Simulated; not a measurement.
# Ge6Ga6Co, a composed functional: a self-consistent calculation at fixed positions

Program: an electronic-structure code (development build), plane waves with its own PAW datasets. The cell is a known structure type with other elements put in, at an estimated volume. It was generated, and needn't be a real material.

## Input

Lengths are in Å, energies in eV and positions fractional. Keys for the starting density, mixing and convergence are left out.

```yaml
crystal:
  lattice:
    - [5.385584, 0.0, 0.0]
    - [-2.692792, 4.664054, 0.0]
    - [0.0, 0.0, 8.225205]
  atoms:
    - { symbol: Ge, position: [0.3333, 0.6667, 0.0] }
    - { symbol: Ge, position: [0.6666, 0.3333, 0.0] }
    - { symbol: Ga, position: [0.0, 0.5, 0.24961] }
    - { symbol: Ga, position: [0.5, 0.0, 0.24961] }
    - { symbol: Ga, position: [0.5, 0.5, 0.24961] }
    - { symbol: Ga, position: [0.5, 0.0, 0.75039] }
    - { symbol: Ga, position: [0.0, 0.5, 0.75039] }
    - { symbol: Ga, position: [0.5, 0.5, 0.75039] }
    - { symbol: Ge, position: [0.0, 0.0, 0.33851] }
    - { symbol: Ge, position: [0.0, 0.0, 0.66149] }
    - { symbol: Co, position: [0.0, 0.0, 0.0] }
    - { symbol: Ge, position: [0.3333, 0.6667, 0.5] }
    - { symbol: Ge, position: [0.6666, 0.3333, 0.5] }
kpoints:
  mp_grid: { grid: [4, 4, 3], shift: [0.0, 0.0, 0.5] }
magnetization:
  spin_polarized: false
scf:
  occupations: { method: fermi_dirac }
  lower_state_search: "off"
hamiltonian:
  pseudopotentials: { kind: paw }
  xc: { exchange: r2scan, correlation: pbe }
basis:
  ecutwfc: 500
```

## Result

- Free energy: -53673.1637 eV per cell, -4128.7049 eV per atom (its zero depends on the PAW datasets)
- Energy extrapolated to zero smearing: -53673.0353 eV per cell
- Valence electrons: 179
- k-points at the start of the run: 14
- Spin: not polarised

Electrons near each atom are the smooth valence density's integral over a sphere (radii in Å: Ge 1.40, Ga 1.40, Co 1.39). The spheres may overlap, only waves up to 11 Å⁻¹ are summed, and the values aren't ionic charges.

| Atom | Electrons |
|---|---|
| Ge 1 | 13.15 |
| Ge 2 | 13.15 |
| Ga 3 | 12.34 |
| Ga 4 | 12.34 |
| Ga 5 | 12.34 |
| Ga 6 | 12.34 |
| Ga 7 | 12.34 |
| Ga 8 | 12.34 |
| Ge 9 | 12.86 |
| Ge 10 | 12.86 |
| Co 11 | 16.04 |
| Ge 12 | 13.06 |
| Ge 13 | 13.06 |

Long-wave Fourier components of the smooth valence density, as its integral over the cell times exp(-iG·r), in electrons:

| h k l | d, Å | Re | Im |
|---|---|---|---|
| 0 0 1 | 8.225 | 2.56 | 0.00 |
| 0 1 0 | 4.664 | -6.99 | 0.00 |
| 1 0 0 | 4.664 | -7.01 | -0.01 |
| 1 -1 0 | 4.664 | -7.01 | -0.01 |
| 0 0 2 | 4.113 | -13.5 | 0.00 |
| 0 1 1 | 4.057 | 2.44 | 0.00 |
| 0 1 -1 | 4.057 | 2.44 | 0.00 |
| 1 0 1 | 4.057 | 2.44 | 0.00 |
| 1 0 -1 | 4.057 | 2.44 | 0.00 |
| 1 -1 1 | 4.057 | 2.44 | 0.00 |
| 1 -1 -1 | 4.057 | 2.44 | 0.00 |
| 0 1 2 | 3.085 | 2.90 | 0.00 |
| 0 1 -2 | 3.085 | 2.90 | 0.00 |
| 1 0 2 | 3.085 | 2.89 | -0.01 |

This state isn't known to be the ground state.
